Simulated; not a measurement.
# ITmO4Bi2, PBE: a self-consistent calculation at fixed positions

Program: an electronic-structure code (development build), plane waves with its own PAW datasets. The cell is strained, with displaced atoms. It was generated, and needn't be a real material.

## Input

Lengths are in Å, energies in eV and positions fractional. Keys for the starting density, mixing and convergence are left out.

```yaml
crystal:
  lattice:
    - [3.950305, 0.028698, -0.023899]
    - [0.028698, 4.007754, 0.01418]
    - [-0.0588, 0.034887, 9.842456]
  atoms:
    - { symbol: I, position: [0.003586, 0.001363, 0.498703] }
    - { symbol: Tm, position: [0.973572, 0.009821, 0.001527] }
    - { symbol: O, position: [0.511024, 0.987431, 0.864906] }
    - { symbol: O, position: [0.995175, 0.527658, 0.872685] }
    - { symbol: O, position: [0.474862, 0.977408, 0.141392] }
    - { symbol: O, position: [0.986888, 0.49162, 0.144592] }
    - { symbol: Bi, position: [0.503281, 0.486226, 0.749207] }
    - { symbol: Bi, position: [0.495717, 0.506572, 0.262582] }
kpoints:
  mp_grid: { grid: [5, 5, 2], shift: [0.0, 0.0, 0.5] }
magnetization:
  spin_polarized: false
scf:
  occupations: { method: fermi_dirac }
  lower_state_search: "off"
hamiltonian:
  pseudopotentials: { kind: paw }
  xc: pbe
basis:
  ecutwfc: 420
```

## Result

- Free energy: -47490.6396 eV per cell, -5936.3299 eV per atom (its zero depends on the PAW datasets)
- Energy extrapolated to zero smearing: -47490.4068 eV per cell
- Valence electrons: 94
- k-points at the start of the run: 25
- Spin: not polarised

Electrons near each atom are the smooth valence density's integral over a sphere (radii in Å: I 1.40, Tm 1.40, O 0.95, Bi 1.40). The spheres may overlap, only waves up to 11 Å⁻¹ are summed, and the values aren't ionic charges.

| Atom | Electrons |
|---|---|
| I 1 | 15.10 |
| Tm 2 | 20.80 |
| O 3 | 5.64 |
| O 4 | 5.62 |
| O 5 | 5.62 |
| O 6 | 5.62 |
| Bi 7 | 12.62 |
| Bi 8 | 12.64 |

Long-wave Fourier components of the smooth valence density, as its integral over the cell times exp(-iG·r), in electrons:

| h k l | d, Å | Re | Im |
|---|---|---|---|
| 0 0 1 | 9.842 | 20.0 | -0.89 |
| 0 0 2 | 4.921 | 7.39 | 1.74 |
| 0 1 0 | 4.007 | 10.6 | 0.10 |
| 1 0 0 | 3.950 | 10.4 | 2.74 |
| 0 1 1 | 3.721 | 6.94 | 0.22 |
| 0 1 -1 | 3.702 | 5.77 | 0.12 |
| 1 0 -1 | 3.681 | 7.45 | 3.81 |
| 1 0 1 | 3.650 | 5.30 | 2.70 |
| 0 0 3 | 3.281 | -8.31 | 0.80 |
| 0 1 2 | 3.118 | 41.5 | -2.16 |
| 1 0 -2 | 3.099 | 43.2 | 3.76 |
| 0 1 -2 | 3.096 | 42.9 | 0.49 |
| 1 0 2 | 3.062 | 41.4 | 1.18 |
| 1 1 0 | 2.834 | 22.3 | 0.39 |

This state isn't known to be the ground state.
